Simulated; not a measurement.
# In2Co4IAu2Pr, r2SCAN: a self-consistent calculation at fixed positions

Program: an electronic-structure code (development build), plane waves with its own PAW datasets. The cell is a stack of two films. It was generated, and needn't be a real material.

## Input

Lengths are in Å, energies in eV and positions fractional. Keys for the starting density, mixing and convergence are left out.

```yaml
crystal:
  lattice:
    - [5.225554, 0.08343, 0.025128]
    - [2.685029, 4.63759, -0.005056]
    - [0.044696, -0.03619, 9.389736]
  atoms:
    - { symbol: In, position: [0.468979, 0.786467, 0.345201] }
    - { symbol: In, position: [0.464974, 0.793072, 0.03965] }
    - { symbol: Co, position: [0.953798, 0.289446, 0.202607] }
    - { symbol: Co, position: [0.452601, 0.255551, 0.193256] }
    - { symbol: Co, position: [0.132272, 0.421802, 0.426275] }
    - { symbol: Co, position: [0.90355, 0.80736, 0.186478] }
    - { symbol: I, position: [0.548593, 0.487842, 0.867488] }
    - { symbol: Au, position: [0.532107, 0.503155, 0.526076] }
    - { symbol: Au, position: [0.234516, 0.141529, 0.768322] }
    - { symbol: Pr, position: [0.895157, 0.818625, 0.650211] }
kpoints:
  mp_grid: { grid: [4, 4, 2], shift: [0.0, 0.0, 0.5] }
magnetization:
  spin_polarized: false
scf:
  occupations: { method: fermi_dirac, width: 0.0147 }
  lower_state_search: standard
hamiltonian:
  pseudopotentials: { kind: paw }
  xc: r2scan
basis:
  ecutwfc: 500
```

## Result

- Free energy: -72541.3152 eV per cell, -7254.1315 eV per atom (its zero depends on the PAW datasets)
- Energy extrapolated to zero smearing: -72541.2987 eV per cell
- Valence electrons: 162
- k-points at the start of the run: 16
- Spin: not polarised

Electrons near each atom are the smooth valence density's integral over a sphere (radii in Å: In 1.40, Co 1.39, I 1.40, Au 1.40, Pr 1.40). The spheres may overlap, only waves up to 11 Å⁻¹ are summed, and the values aren't ionic charges.

| Atom | Electrons |
|---|---|
| In 1 | 11.84 |
| In 2 | 11.92 |
| Co 3 | 16.33 |
| Co 4 | 16.37 |
| Co 5 | 16.38 |
| Co 6 | 16.34 |
| I 7 | 15.44 |
| Au 8 | 18.18 |
| Au 9 | 17.83 |
| Pr 10 | 10.34 |

Long-wave Fourier components of the smooth valence density, as its integral over the cell times exp(-iG·r), in electrons:

| h k l | d, Å | Re | Im |
|---|---|---|---|
| 0 0 1 | 9.389 | -4.72 | -24.6 |
| 0 0 2 | 4.695 | -24.2 | -8.80 |
| 1 1 0 | 4.604 | -6.77 | -9.95 |
| 0 1 0 | 4.594 | -22.3 | -7.76 |
| 1 0 0 | 4.480 | -16.4 | -9.70 |
| 1 1 1 | 4.141 | 14.2 | 5.64 |
| 0 1 -1 | 4.139 | 19.9 | -3.29 |
| 1 1 -1 | 4.126 | -7.37 | -18.7 |
| 0 1 1 | 4.114 | 17.1 | 1.85 |
| 1 0 1 | 4.063 | 2.16 | -3.69 |
| 1 0 -1 | 4.024 | -14.0 | 16.9 |
| 0 1 -2 | 3.296 | -28.7 | 37.7 |
| 1 1 2 | 3.295 | 36.2 | -4.46 |
| 1 1 -2 | 3.280 | -3.06 | -4.91 |

This state isn't known to be the ground state.
